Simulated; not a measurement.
# S2Lu2, r2SCAN: a self-consistent calculation at fixed positions

Program: an electronic-structure code (development build), plane waves with its own PAW datasets. The cell is a slab in vacuum. It was generated, and needn't be a real material.

## Input

Lengths are in Å, energies in eV and positions fractional. Keys for the starting density, mixing and convergence are left out.

```yaml
crystal:
  lattice:
    - [3.898881, 0.0, 0.0]
    - [1.85193, -3.290793, 0.0]
    - [0.0, 0.0, 21.622692]
  atoms:
    - { symbol: S, position: [0.770943, 0.744595, 0.46568019] }
    - { symbol: S, position: [0.032911, 0.124703, 0.60689446] }
    - { symbol: Lu, position: [0.106705, 0.120243, 0.39310554] }
    - { symbol: Lu, position: [0.413463, 0.422058, 0.52927844] }
kpoints:
  mp_grid: { grid: [5, 6, 1], shift: [0.0, 0.0, 0.0] }
magnetization:
  spin_polarized: false
scf:
  occupations: { method: fermi_dirac }
  lower_state_search: "off"
hamiltonian:
  pseudopotentials: { kind: paw }
  xc: r2scan
efield:
  axis: 3
  dipole_correction: true
  amplitude: 0.206
basis:
  ecutwfc: 500
```

## Result

- Free energy: -31304.2349 eV per cell, -7826.0587 eV per atom (its zero depends on the PAW datasets)
- Energy extrapolated to zero smearing: -31304.1910 eV per cell
- Valence electrons: 62
- k-points at the start of the run: 16
- Spin: not polarised

Electrons near each atom are the smooth valence density's integral over a sphere (radii in Å: S 1.32, Lu 1.40). The spheres may overlap, only waves up to 11 Å⁻¹ are summed, and the values aren't ionic charges.

| Atom | Electrons |
|---|---|
| S 1 | 5.64 |
| S 2 | 5.19 |
| Lu 3 | 22.76 |
| Lu 4 | 22.93 |

Long-wave Fourier components of the smooth valence density, as the integral over the cell of the density times exp(-iG·r), in electrons:

| h k l | d, Å | Re | Im |
|---|---|---|---|
| 0 0 1 | 21.623 | -54.1 | -8.42 |
| 0 0 2 | 10.811 | 34.2 | 11.6 |
| 0 0 3 | 7.208 | -11.6 | -7.05 |
| 0 0 4 | 5.406 | -4.62 | -3.56 |
| 0 0 5 | 4.324 | 9.69 | 16.1 |
| 0 0 6 | 3.604 | -4.84 | -25.6 |
| 1 0 0 | 3.398 | 2.05 | -18.3 |
| 1 0 1 | 3.357 | -2.81 | 5.77 |
| 1 0 -1 | 3.357 | 5.66 | 25.4 |
| 1 1 0 | 3.311 | 10.5 | -4.42 |
| 0 1 0 | 3.291 | -0.94 | -19.9 |
| 1 1 1 | 3.272 | -21.6 | 2.02 |
| 1 1 -1 | 3.272 | 2.66 | -1.37 |
| 0 1 1 | 3.253 | -0.23 | 7.11 |

This state isn't known to be the ground state.
